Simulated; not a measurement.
# Si4S4, PBE: a self-consistent calculation at fixed positions

Program: an electronic-structure code (development build), plane waves with its own PAW datasets. The cell is a known structure type with other elements put in, then strained and with its atoms displaced. It was generated, and needn't be a real material.

## Input

Lengths are in Å, energies in eV and positions fractional. Keys for the starting density, mixing and convergence are left out.

```yaml
crystal:
  lattice:
    - [6.194405, 0.003476, 0.046784]
    - [0.002008, 3.496356, 0.012605]
    - [0.052802, 0.024626, 6.849272]
  atoms:
    - { symbol: Si, position: [0.185083, 0.249619, 0.565088] }
    - { symbol: Si, position: [0.308872, 0.750887, 0.076286] }
    - { symbol: Si, position: [0.684382, 0.230061, 0.929971] }
    - { symbol: Si, position: [0.782272, 0.702896, 0.434975] }
    - { symbol: S, position: [0.001045, 0.24822, 0.21182] }
    - { symbol: S, position: [0.487318, 0.759197, 0.693165] }
    - { symbol: S, position: [0.509708, 0.212994, 0.314683] }
    - { symbol: S, position: [0.996708, 0.756205, 0.806967] }
kpoints:
  mp_grid: { grid: [3, 5, 3], shift: [0.5, 0.0, 0.5] }
magnetization:
  spin_polarized: false
scf:
  occupations: { method: fermi_dirac }
  lower_state_search: "off"
hamiltonian:
  pseudopotentials: { kind: paw }
  xc: pbe
basis:
  ecutwfc: 420
```

## Result

- Free energy: -6148.4131 eV per cell, -768.5516 eV per atom (its zero depends on the PAW datasets)
- Energy extrapolated to zero smearing: -6148.3733 eV per cell
- Valence electrons: 40
- k-points at the start of the run: 23
- Spin: not polarised

Electrons near each atom are the smooth valence density's integral over a sphere (radii in Å: Si 1.40, S 1.32). The spheres may overlap, only waves up to 11 Å⁻¹ are summed, and the values aren't ionic charges.

| Atom | Electrons |
|---|---|
| Si 1 | 2.87 |
| Si 2 | 2.83 |
| Si 3 | 2.82 |
| Si 4 | 2.96 |
| S 5 | 5.21 |
| S 6 | 5.25 |
| S 7 | 5.28 |
| S 8 | 5.20 |

Long-wave Fourier components of the smooth valence density, as the integral over the cell of the density times exp(-iG·r), in electrons:

| h k l | d, Å | Re | Im |
|---|---|---|---|
| 0 0 1 | 6.848 | -0.93 | -0.18 |
| 1 0 0 | 6.194 | -0.44 | 0.11 |
| 1 0 1 | 4.629 | 3.20 | -0.15 |
| 1 0 -1 | 4.559 | 2.59 | -0.01 |
| 0 1 0 | 3.496 | 0.86 | 0.04 |
| 0 0 2 | 3.424 | -6.30 | 0.78 |
| 0 1 1 | 3.123 | -8.47 | 0.25 |
| 0 1 -1 | 3.105 | 8.70 | 0.61 |
| 2 0 0 | 3.097 | 7.78 | -0.23 |
| 1 1 0 | 3.046 | -0.51 | -0.37 |
| 1 -1 0 | 3.043 | -0.99 | 0.07 |
| 1 0 2 | 3.016 | -3.75 | 0.32 |
| 1 0 -2 | 2.978 | 2.44 | -0.06 |
| 2 0 1 | 2.838 | -0.04 | 0.26 |

This state isn't known to be the ground state.
